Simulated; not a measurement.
# Cd2Rh4O8, PBE: a self-consistent calculation at fixed positions

Program: an electronic-structure code (development build), plane waves with its own PAW datasets. The cell is strained, with displaced atoms. It was generated, and needn't be a real material.

## Input

Lengths are in Å, energies in eV and positions fractional. Keys for the starting density, mixing and convergence are left out.

```yaml
crystal:
  lattice:
    - [-0.028687, 4.515093, 4.533296]
    - [4.432244, -0.002606, 4.507216]
    - [4.384995, 4.441763, 0.044643]
  atoms:
    - { symbol: Cd, position: [0.000835, 0.977348, 0.967016] }
    - { symbol: Cd, position: [0.26049, 0.201086, 0.286701] }
    - { symbol: Rh, position: [0.670117, 0.58015, 0.638314] }
    - { symbol: Rh, position: [0.139739, 0.607586, 0.656938] }
    - { symbol: Rh, position: [0.616041, 0.637333, 0.108462] }
    - { symbol: Rh, position: [0.621387, 0.144422, 0.576027] }
    - { symbol: O, position: [0.419518, 0.372589, 0.370362] }
    - { symbol: O, position: [0.447133, 0.861209, 0.83759] }
    - { symbol: O, position: [0.426247, 0.392278, 0.791553] }
    - { symbol: O, position: [0.847737, 0.446329, 0.847113] }
    - { symbol: O, position: [0.826033, 0.383102, 0.368476] }
    - { symbol: O, position: [0.850082, 0.853605, 0.860736] }
    - { symbol: O, position: [0.380681, 0.814766, 0.403183] }
    - { symbol: O, position: [0.853218, 0.86584, 0.431812] }
kpoints:
  mp_grid: { grid: [4, 4, 4], shift: [0.0, 0.0, 0.5] }
magnetization:
  spin_polarized: false
scf:
  occupations: { method: fermi_dirac }
  lower_state_search: "off"
hamiltonian:
  pseudopotentials: { kind: paw }
  xc: pbe
basis:
  ecutwfc: 420
```

## Result

- Free energy: -46648.1095 eV per cell, -3332.0078 eV per atom (its zero depends on the PAW datasets)
- Energy extrapolated to zero smearing: -46648.0730 eV per cell
- Valence electrons: 156
- k-points at the start of the run: 32
- Spin: not polarised

Electrons near each atom are the smooth valence density's integral over a sphere (radii in Å: Cd 1.40, Rh 1.40, O 0.95). The spheres may overlap, only waves up to 11 Å⁻¹ are summed, and the values aren't ionic charges.

| Atom | Electrons |
|---|---|
| Cd 1 | 18.77 |
| Cd 2 | 18.82 |
| Rh 3 | 16.80 |
| Rh 4 | 16.46 |
| Rh 5 | 16.63 |
| Rh 6 | 16.96 |
| O 7 | 5.72 |
| O 8 | 5.63 |
| O 9 | 5.68 |
| O 10 | 5.79 |
| O 11 | 5.64 |
| O 12 | 5.69 |
| O 13 | 5.67 |
| O 14 | 5.62 |

Long-wave Fourier components of the smooth valence density, as its integral over the cell times exp(-iG·r), in electrons:

| h k l | d, Å | Re | Im |
|---|---|---|---|
| 1 0 0 | 5.207 | -9.33 | 11.1 |
| 0 1 0 | 5.167 | -6.53 | 6.35 |
| 1 1 1 | 5.162 | -7.60 | -5.07 |
| 0 0 1 | 5.094 | -11.7 | 12.2 |
| 1 1 0 | 4.497 | 1.96 | -1.70 |
| 1 0 1 | 4.479 | 1.59 | 8.81 |
| 0 1 1 | 4.423 | -5.14 | 4.91 |
| 2 1 1 | 3.199 | 30.4 | 14.6 |
| 1 -1 0 | 3.174 | 27.0 | -12.9 |
| 1 2 1 | 3.160 | 27.5 | 6.07 |
| 0 1 -1 | 3.149 | 28.2 | 20.2 |
| 1 0 -1 | 3.147 | 29.5 | -4.06 |
| 1 1 2 | 3.120 | 24.9 | 6.07 |
| 2 0 1 | 2.722 | 33.4 | 18.8 |

This state isn't known to be the ground state.
